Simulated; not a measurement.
# Ge2SiLi4, PBE with spin-orbit coupling: a self-consistent calculation at fixed positions

Program: an electronic-structure code (development build), plane waves with its own PAW datasets. The cell is a known structure type with other elements put in, at an estimated volume. It was generated, and needn't be a real material.

## Input

Lengths are in Å, energies in eV and positions fractional. Keys for the starting density, mixing and convergence are left out.

```yaml
crystal:
  lattice:
    - [4.574206, 0.0, 0.0]
    - [-2.287103, 3.961385, 0.0]
    - [-2.287103, 1.320462, 6.262518]
  atoms:
    - { symbol: Ge, position: [0.40695, 0.59305, 0.22085] }
    - { symbol: Ge, position: [0.26645, 0.73355, 0.79935] }
    - { symbol: Si, position: [0.1244, 0.8756, 0.3732] }
    - { symbol: Li, position: [0.836, 0.164, 0.508] }
    - { symbol: Li, position: [0.7006, 0.2994, 0.1018] }
    - { symbol: Li, position: [0.9967, 0.0033, 0.9901] }
    - { symbol: Li, position: [0.541, 0.459, 0.623] }
kpoints:
  mp_grid: { grid: [5, 5, 3], shift: [0.5, 0.5, 0.5] }
magnetization:
  noncollinear: true
  spin_orbit: true
scf:
  occupations: { method: fermi_dirac }
hamiltonian:
  pseudopotentials: { kind: paw_fr }
  xc: pbe
basis:
  ecutwfc: 420
```

## Result

- Free energy: -10045.6211 eV per cell, -1435.0887 eV per atom (its zero depends on the PAW datasets)
- Energy extrapolated to zero smearing: -10045.5709 eV per cell
- Valence electrons: 44
- k-points at the start of the run: 24
- Spin: spinor wavefunctions, with every site's spin moment under 0.01 μB

Electrons near each atom are the smooth valence density's integral over a sphere (radii in Å: Ge 1.40, Si 1.40, Li 1.40). The spheres may overlap, only waves up to 11 Å⁻¹ are summed, and the values aren't ionic charges.

| Atom | Electrons |
|---|---|
| Ge 1 | 12.85 |
| Ge 2 | 12.78 |
| Si 3 | 3.16 |
| Li 4 | 2.72 |
| Li 5 | 2.71 |
| Li 6 | 2.80 |
| Li 7 | 2.72 |

Long-wave Fourier components of the smooth valence density, as its integral over the cell times exp(-iG·r), in electrons:

| h k l | d, Å | Re | Im |
|---|---|---|---|
| 0 0 1 | 6.263 | 4.29 | -1.95 |
| 0 1 0 | 3.876 | -8.44 | 13.9 |
| 1 -1 -1 | 3.876 | -8.44 | 13.9 |
| 1 0 0 | 3.876 | -8.44 | -13.9 |
| 1 -1 0 | 3.650 | -5.05 | 10.0 |
| 0 1 1 | 3.650 | -5.04 | 10.0 |
| 1 0 -1 | 3.650 | -5.04 | -10.0 |
| 0 0 2 | 3.131 | -13.0 | -0.21 |
| 0 1 -1 | 3.028 | 3.48 | -1.81 |
| 1 0 1 | 3.028 | 3.48 | 1.81 |
| 1 -1 -2 | 3.028 | 3.49 | -1.80 |
| 0 1 2 | 2.726 | 4.11 | -9.07 |
| 1 0 -2 | 2.726 | 4.11 | 9.07 |
| 1 -1 1 | 2.726 | 4.10 | -9.07 |

This state isn't known to be the ground state.
